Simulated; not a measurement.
# CuTeO4H4, PBE: a self-consistent calculation at fixed positions

Program: an electronic-structure code (development build), plane waves with its own PAW datasets. The cell is a crystal's, with a point defect. It was generated, and needn't be a real material.

## Input

Lengths are in Å, energies in eV and positions fractional. Keys for the starting density, mixing and convergence are left out.

```yaml
crystal:
  lattice:
    - [3.157307, 0.00687, -0.018385]
    - [1.566307, -5.742051, -0.053409]
    - [0.032792, -0.043882, -5.60363]
  atoms:
    - { symbol: Cu, position: [0.197581, 0.632393, 0.742972] }
    - { symbol: Te, position: [0.813269, 0.360251, 0.243596] }
    - { symbol: O, position: [0.542213, 0.890252, 0.739691] }
    - { symbol: O, position: [0.459619, 0.118273, 0.25617] }
    - { symbol: O, position: [0.792802, 0.40101, 0.801942] }
    - { symbol: O, position: [0.193975, 0.595202, 0.286884] }
    - { symbol: H, position: [0.512345, 0.984801, 0.590783] }
    - { symbol: H, position: [0.484301, 0.007888, 0.104915] }
    - { symbol: H, position: [0.896125, 0.204745, 0.813321] }
    - { symbol: H, position: [0.111644, 0.806416, 0.295189] }
kpoints:
  mp_grid: { grid: [6, 3, 3], shift: [0.0, 0.5, 0.5] }
magnetization:
  spin_polarized: false
scf:
  occupations: { method: fermi_dirac }
  lower_state_search: "off"
hamiltonian:
  pseudopotentials: { kind: paw }
  xc: pbe
basis:
  ecutwfc: 420
```

## Result

- Free energy: -15931.5706 eV per cell, -1593.1571 eV per atom (its zero depends on the PAW datasets)
- Energy extrapolated to zero smearing: -15931.5047 eV per cell
- Valence electrons: 63
- k-points at the start of the run: 28
- Spin: not polarised

Electrons near each atom are the smooth valence density's integral over a sphere (radii in Å: Cu 1.40, Te 1.40, O 0.95, H 0.66). The spheres may overlap, only waves up to 11 Å⁻¹ are summed, and the values aren't ionic charges.

| Atom | Electrons |
|---|---|
| Cu 1 | 18.41 |
| Te 2 | 14.27 |
| O 3 | 5.75 |
| O 4 | 5.82 |
| O 5 | 5.64 |
| O 6 | 5.73 |
| H 7 | 1.00 |
| H 8 | 0.80 |
| H 9 | 0.72 |
| H 10 | 0.59 |

Long-wave Fourier components of the smooth valence density, as its integral over the cell times exp(-iG·r), in electrons:

| h k l | d, Å | Re | Im |
|---|---|---|---|
| 0 1 0 | 5.745 | -18.9 | 2.34 |
| 0 0 1 | 5.603 | -0.31 | 4.20 |
| 0 1 1 | 4.043 | -21.3 | -6.35 |
| 0 1 -1 | 3.980 | 20.0 | 0.23 |
| 1 0 0 | 3.048 | 2.23 | -4.97 |
| 1 1 0 | 3.041 | 5.80 | 4.73 |
| 0 2 0 | 2.873 | 1.37 | -5.19 |
| 0 0 2 | 2.801 | -38.6 | 1.99 |
| 1 1 1 | 2.690 | -7.51 | -0.09 |
| 1 0 1 | 2.685 | 11.2 | 3.90 |
| 1 0 -1 | 2.669 | -10.2 | 2.21 |
| 1 1 -1 | 2.655 | 8.51 | -5.98 |
| 0 2 1 | 2.572 | 6.56 | 2.98 |
| 0 2 -1 | 2.540 | -6.68 | 2.13 |

This state isn't known to be the ground state.
